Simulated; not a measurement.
# Cd5Cl10, r2SCAN: a self-consistent calculation at fixed positions

Program: an electronic-structure code (development build), plane waves with its own PAW datasets. The cell is a slab in vacuum. It was generated, and needn't be a real material.

## Input

Lengths are in Å, energies in eV and positions fractional. Keys for the starting density, mixing and convergence are left out.

```yaml
crystal:
  lattice:
    - [3.866612, 0.0, 0.0]
    - [0.101289, 6.224408, 0.0]
    - [0.0, 0.0, 25.075907]
  atoms:
    - { symbol: Cd, position: [0.3623, 0.849612, 0.082751] }
    - { symbol: Cd, position: [0.88066, 0.62273, 0.22382] }
    - { symbol: Cd, position: [0.413205, 0.421329, 0.338653] }
    - { symbol: Cd, position: [0.922701, 0.211445, 0.462767] }
    - { symbol: Cd, position: [0.416503, 0.935933, 0.589045] }
    - { symbol: Cl, position: [0.85141, 0.68667, 0.036959] }
    - { symbol: Cl, position: [0.349937, 0.472796, 0.1537] }
    - { symbol: Cl, position: [0.886419, 0.253898, 0.282356] }
    - { symbol: Cl, position: [0.421082, 0.033067, 0.396353] }
    - { symbol: Cl, position: [0.896147, 0.819712, 0.524652] }
    - { symbol: Cl, position: [0.371923, 0.178308, 0.033152] }
    - { symbol: Cl, position: [0.847253, 0.954049, 0.158397] }
    - { symbol: Cl, position: [0.432503, 0.743799, 0.276819] }
    - { symbol: Cl, position: [0.922794, 0.509534, 0.404597] }
    - { symbol: Cl, position: [0.401513, 0.320417, 0.530631] }
kpoints:
  mp_grid: { grid: [5, 3, 1], shift: [0.0, 0.5, 0.0] }
magnetization:
  spin_polarized: false
scf:
  occupations: { method: fermi_dirac, width: 0.1335 }
  lower_state_search: "off"
hamiltonian:
  pseudopotentials: { kind: paw }
  xc: r2scan
basis:
  ecutwfc: 500
```

## Result

- Free energy: -52191.4089 eV per cell, -3479.4273 eV per atom (its zero depends on the PAW datasets)
- Energy extrapolated to zero smearing: -52191.2135 eV per cell
- Valence electrons: 170
- k-points at the start of the run: 8
- Spin: not polarised

Electrons near each atom are the smooth valence density's integral over a sphere (radii in Å: Cd 1.40, Cl 1.28). The spheres may overlap, only waves up to 11 Å⁻¹ are summed, and the values aren't ionic charges.

| Atom | Electrons |
|---|---|
| Cd 1 | 18.67 |
| Cd 2 | 18.66 |
| Cd 3 | 18.61 |
| Cd 4 | 18.58 |
| Cd 5 | 18.49 |
| Cl 6 | 6.21 |
| Cl 7 | 6.15 |
| Cl 8 | 6.23 |
| Cl 9 | 6.19 |
| Cl 10 | 6.20 |
| Cl 11 | 6.08 |
| Cl 12 | 6.19 |
| Cl 13 | 6.33 |
| Cl 14 | 6.31 |
| Cl 15 | 6.20 |

Long-wave Fourier components of the smooth valence density, as its integral over the cell times exp(-iG·r), in electrons:

| h k l | d, Å | Re | Im |
|---|---|---|---|
| 0 0 1 | 25.076 | -32.2 | -74.3 |
| 0 0 2 | 12.538 | 20.2 | -19.4 |
| 0 0 3 | 8.359 | -5.37 | -2.97 |
| 0 0 4 | 6.269 | 1.57 | -27.8 |
| 0 1 0 | 6.224 | 2.35 | 7.92 |
| 0 1 1 | 6.041 | 2.42 | 59.3 |
| 0 1 -1 | 6.041 | -7.29 | 2.66 |
| 0 1 2 | 5.575 | 73.1 | -43.7 |
| 0 1 -2 | 5.575 | -4.61 | 17.3 |
| 0 0 5 | 5.015 | 3.51 | -11.3 |
| 0 1 3 | 4.992 | -24.2 | -8.09 |
| 0 1 -3 | 4.992 | 5.34 | 3.88 |
| 0 1 4 | 4.417 | 3.36 | -17.8 |
| 0 1 -4 | 4.417 | -27.1 | 7.80 |

This state isn't known to be the ground state.
